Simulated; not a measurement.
# Ba3Cd2Sb4, PBE: a self-consistent calculation at fixed positions

Program: an electronic-structure code (development build), plane waves with its own PAW datasets. The cell is strained, with displaced atoms. It was generated, and needn't be a real material.

## Input

Lengths are in Å, energies in eV and positions fractional. Keys for the starting density, mixing and convergence are left out.

```yaml
crystal:
  lattice:
    - [0.011244, 4.823714, 0.002118]
    - [9.056102, -2.391257, 0.032303]
    - [2.925303, 0.003615, -7.17023]
  atoms:
    - { symbol: Ba, position: [0.134263, 0.284204, 0.401154] }
    - { symbol: Ba, position: [0.817279, 0.716757, 0.570637] }
    - { symbol: Ba, position: [0.016642, 0.013574, 0.033659] }
    - { symbol: Cd, position: [0.338247, 0.68389, 0.946982] }
    - { symbol: Cd, position: [0.632992, 0.330326, 0.037966] }
    - { symbol: Sb, position: [0.190026, 0.415714, 0.802] }
    - { symbol: Sb, position: [0.753212, 0.566695, 0.211374] }
    - { symbol: Sb, position: [0.481678, 0.005936, 0.680542] }
    - { symbol: Sb, position: [0.522035, 0.99411, 0.312124] }
kpoints:
  mp_grid: { grid: [4, 2, 3], shift: [0.5, 0.5, 0.5] }
magnetization:
  spin_polarized: false
scf:
  occupations: { method: gaussian, width: 0.257 }
  lower_state_search: "off"
hamiltonian:
  pseudopotentials: { kind: paw }
  xc: pbe
basis:
  ecutwfc: 420
```

## Result

- Free energy: -60302.0349 eV per cell, -6700.2261 eV per atom (its zero depends on the PAW datasets)
- Energy extrapolated to zero smearing: -60302.0004 eV per cell
- Valence electrons: 130
- k-points at the start of the run: 12
- Spin: not polarised

Electrons near each atom are the smooth valence density's integral over a sphere (radii in Å: Ba 1.40, Cd 1.40, Sb 1.40). The spheres may overlap, only waves up to 11 Å⁻¹ are summed, and the values aren't ionic charges.

| Atom | Electrons |
|---|---|
| Ba 1 | 7.37 |
| Ba 2 | 7.36 |
| Ba 3 | 7.41 |
| Cd 4 | 18.68 |
| Cd 5 | 18.73 |
| Sb 6 | 13.14 |
| Sb 7 | 13.14 |
| Sb 8 | 13.12 |
| Sb 9 | 13.22 |

Long-wave Fourier components of the smooth valence density, as its integral over the cell times exp(-iG·r), in electrons:

| h k l | d, Å | Re | Im |
|---|---|---|---|
| 0 1 0 | 8.403 | -8.82 | -1.35 |
| 0 0 1 | 7.181 | 26.2 | -1.79 |
| 0 1 1 | 6.877 | -27.0 | -2.89 |
| 0 1 -1 | 4.664 | -18.1 | -0.81 |
| 1 0 0 | 4.642 | -26.2 | -0.34 |
| 1 -1 0 | 4.631 | -17.1 | 0.26 |
| 0 2 1 | 4.418 | -16.8 | -1.91 |
| 0 2 0 | 4.201 | 11.4 | 2.30 |
| 1 0 1 | 4.095 | 18.0 | -2.30 |
| 1 -1 -1 | 4.090 | 16.6 | 3.24 |
| 0 1 2 | 3.866 | -8.73 | -3.80 |
| 1 0 -1 | 3.728 | -32.3 | -4.89 |
| 1 -1 1 | 3.720 | -24.4 | -6.69 |
| 1 1 0 | 3.664 | -7.28 | -3.54 |

This state isn't known to be the ground state.
